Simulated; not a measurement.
# O6Cr2, r2SCAN: a self-consistent calculation at fixed positions

Program: an electronic-structure code (development build), plane waves with its own PAW datasets. The cell is strained, with displaced atoms. It was generated, and needn't be a real material.

## Input

Lengths are in Å, energies in eV and positions fractional. Keys for the starting density, mixing and convergence are left out.

```yaml
crystal:
  lattice:
    - [2.49282715, 4.24967668, 0.08710868]
    - [2.39112619, -4.19275885, -0.05312838]
    - [-0.0407494, -0.0941196, -5.91634717]
  atoms:
    - { symbol: O, position: [0.15164011, 0.4606626, 0.7461294] }
    - { symbol: O, position: [0.45796263, 0.14202472, 0.25720493] }
    - { symbol: Cr, position: [0.90584797, 0.10477763, 0.74881435], spin: 3.0 }
    - { symbol: Cr, position: [0.09472156, 0.90091208, 0.25198964], spin: 3.0 }
    - { symbol: O, position: [0.88414351, 0.88451671, 0.0010903] }
    - { symbol: O, position: [0.88027624, 0.892705, 0.48924255] }
    - { symbol: O, position: [0.66635405, 0.20480186, 0.73857536] }
    - { symbol: O, position: [0.21495939, 0.67110826, 0.25614272] }
kpoints:
  mp_grid: { grid: [4, 4, 3], shift: [0.5, 0.5, 0.0] }
magnetization:
  spin_polarized: true
scf:
  occupations: { method: fermi_dirac }
hamiltonian:
  pseudopotentials: { kind: paw }
  xc: r2scan
basis:
  ecutwfc: 500
```

## Result

- Free energy: -10171.0786 eV per cell, -1271.3848 eV per atom (its zero depends on the PAW datasets)
- Energy extrapolated to zero smearing: -10171.0783 eV per cell
- Valence electrons: 64
- k-points at the start of the run: 24
- Spin: collinear, with every site's spin moment under 0.01 μB

Electrons near each atom are the smooth valence density's integral over a sphere (radii in Å: O 0.95, Cr 1.40). The spheres may overlap, only waves up to 11 Å⁻¹ are summed, and the values aren't ionic charges.

| Atom | Electrons |
|---|---|
| O 1 | 5.76 |
| O 2 | 5.70 |
| Cr 3 | 17.00 |
| Cr 4 | 16.91 |
| O 5 | 5.75 |
| O 6 | 5.71 |
| O 7 | 5.86 |
| O 8 | 5.83 |

Long-wave Fourier components of the smooth valence density, as the integral over the cell of the density times exp(-iG·r), in electrons:

| h k l | d, Å | Re | Im |
|---|---|---|---|
| 0 0 1 | 5.914 | -1.24 | -0.47 |
| 1 0 0 | 4.269 | 22.2 | 0.87 |
| 1 -1 0 | 4.219 | 3.65 | 0.79 |
| 0 1 0 | 4.184 | 22.4 | 0.68 |
| 1 0 -1 | 3.508 | 17.3 | -3.80 |
| 1 -1 -1 | 3.488 | 25.8 | 0.31 |
| 0 1 1 | 3.423 | 17.8 | -4.00 |
| 1 0 1 | 3.417 | -16.7 | 3.72 |
| 0 1 -1 | 3.408 | -18.5 | 5.06 |
| 1 -1 1 | 3.383 | -24.2 | -0.70 |
| 0 0 2 | 2.957 | -26.6 | 0.53 |
| 1 0 -2 | 2.463 | -5.58 | 9.42 |
| 2 -1 0 | 2.462 | 6.61 | 13.2 |
| 1 -1 -2 | 2.459 | 12.1 | -0.68 |

This state isn't known to be the ground state.
